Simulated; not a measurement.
# Os3Rh, revPBE: a self-consistent calculation at fixed positions

Program: an electronic-structure code (development build), plane waves with its own PAW datasets. The cell is a known structure type with other elements put in, at an estimated volume. It was generated, and needn't be a real material.

## Input

Lengths are in Å, energies in eV and positions fractional. Keys for the starting density, mixing and convergence are left out.

```yaml
crystal:
  lattice:
    - [3.824726, 0.0, 0.0]
    - [0.0, 3.824726, 0.0]
    - [0.0, 0.0, 3.824726]
  atoms:
    - { symbol: Os, position: [0.0, 0.5, 0.5] }
    - { symbol: Os, position: [0.5, 0.0, 0.5] }
    - { symbol: Os, position: [0.5, 0.5, 0.0] }
    - { symbol: Rh, position: [0.0, 0.0, 0.0] }
kpoints:
  mp_grid: { grid: [5, 5, 5], shift: [0.0, 0.0, 0.0] }
magnetization:
  spin_polarized: false
scf:
  occupations: { method: cold, width: 0.0328 }
  lower_state_search: "off"
hamiltonian:
  pseudopotentials: { kind: paw }
  xc: revpbe
basis:
  ecutwfc: 420
```

## Result

- Free energy: -40589.3709 eV per cell, -10147.3427 eV per atom (its zero depends on the PAW datasets)
- Energy extrapolated to zero smearing: -40589.3721 eV per cell
- Valence electrons: 65
- k-points at the start of the run: 10
- Spin: not polarised

Electrons near each atom are the smooth valence density's integral over a sphere (radii in Å: Os 1.40, Rh 1.40). The spheres may overlap, only waves up to 11 Å⁻¹ are summed, and the values aren't ionic charges.

| Atom | Electrons |
|---|---|
| Os 1 | 15.10 |
| Os 2 | 15.10 |
| Os 3 | 15.10 |
| Rh 4 | 16.67 |

Long-wave Fourier components of the smooth valence density, as its integral over the cell times exp(-iG·r), in electrons:

| h k l | d, Å | Re | Im |
|---|---|---|---|
| 0 0 1 | 3.825 | 1.52 | 0.00 |
| 0 1 0 | 3.825 | 1.52 | 0.00 |
| 1 0 0 | 3.825 | 1.52 | 0.00 |
| 0 1 1 | 2.704 | 1.65 | 0.00 |
| 0 1 -1 | 2.704 | 1.65 | 0.00 |
| 1 0 1 | 2.704 | 1.65 | 0.00 |
| 1 0 -1 | 2.704 | 1.65 | 0.00 |
| 1 1 0 | 2.704 | 1.65 | 0.00 |
| 1 -1 0 | 2.704 | 1.65 | 0.00 |
| 1 1 1 | 2.208 | 25.7 | 0.00 |
| 1 1 -1 | 2.208 | 25.7 | 0.00 |
| 1 -1 1 | 2.208 | 25.7 | 0.00 |
| 1 -1 -1 | 2.208 | 25.7 | 0.00 |
| 0 0 2 | 1.912 | 20.1 | 0.00 |

This state isn't known to be the ground state.
